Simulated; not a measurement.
# Pb2Ag2Br2Cl2, r2SCAN: a self-consistent calculation at fixed positions

Program: an electronic-structure code (development build), plane waves with its own PAW datasets. The cell is a known structure type with other elements put in, then strained and with its atoms displaced. It was generated, and needn't be a real material.

## Input

Lengths are in Å, energies in eV and positions fractional. Keys for the starting density, mixing and convergence are left out.

```yaml
crystal:
  lattice:
    - [4.266841, -0.004017, 0.023877]
    - [-0.004017, 4.203, -0.128197]
    - [0.066396, -0.356477, 11.772844]
  atoms:
    - { symbol: Pb, position: [0.283535, 0.313241, 0.879036] }
    - { symbol: Pb, position: [0.749454, 0.758462, 0.106573] }
    - { symbol: Ag, position: [0.263049, 0.280228, 0.338438] }
    - { symbol: Ag, position: [0.69874, 0.815846, 0.631831] }
    - { symbol: Br, position: [0.288113, 0.182447, 0.572933] }
    - { symbol: Br, position: [0.739618, 0.729091, 0.412022] }
    - { symbol: Cl, position: [0.740372, 0.282595, 0.003133] }
    - { symbol: Cl, position: [0.179084, 0.773343, 0.981535] }
kpoints:
  mp_grid: { grid: [4, 4, 2], shift: [0.0, 0.5, 0.0] }
magnetization:
  spin_polarized: false
scf:
  occupations: { method: fermi_dirac }
  lower_state_search: "off"
hamiltonian:
  pseudopotentials: { kind: paw }
  xc: r2scan
basis:
  ecutwfc: 500
```

## Result

- Free energy: -46799.3352 eV per cell, -5849.9169 eV per atom (its zero depends on the PAW datasets)
- Energy extrapolated to zero smearing: -46799.2819 eV per cell
- Valence electrons: 94
- k-points at the start of the run: 16
- Spin: not polarised

Electrons near each atom are the smooth valence density's integral over a sphere (radii in Å: Pb 1.40, Ag 1.40, Br 1.40, Cl 1.28). The spheres may overlap, only waves up to 11 Å⁻¹ are summed, and the values aren't ionic charges.

| Atom | Electrons |
|---|---|
| Pb 1 | 12.22 |
| Pb 2 | 12.26 |
| Ag 3 | 17.79 |
| Ag 4 | 17.95 |
| Br 5 | 6.14 |
| Br 6 | 6.10 |
| Cl 7 | 6.62 |
| Cl 8 | 6.65 |

Long-wave Fourier components of the smooth valence density, as its integral over the cell times exp(-iG·r), in electrons:

| h k l | d, Å | Re | Im |
|---|---|---|---|
| 0 0 1 | 11.756 | -0.56 | -1.09 |
| 0 0 2 | 5.878 | 11.5 | 0.26 |
| 1 0 0 | 4.267 | -7.78 | 0.04 |
| 0 1 0 | 4.197 | 0.97 | 0.15 |
| 0 1 -1 | 4.031 | 0.93 | -5.67 |
| 1 0 1 | 4.025 | -0.78 | -4.32 |
| 1 0 -1 | 3.996 | 11.3 | 3.42 |
| 0 0 3 | 3.919 | 24.9 | 7.48 |
| 0 1 1 | 3.879 | -13.2 | 4.59 |
| 0 1 -2 | 3.518 | -33.3 | 19.3 |
| 1 0 2 | 3.471 | 38.8 | 9.08 |
| 1 0 -2 | 3.435 | -35.2 | 3.96 |
| 0 1 2 | 3.322 | 34.2 | -6.77 |
| 1 -1 0 | 2.994 | 35.5 | 6.90 |

This state isn't known to be the ground state.
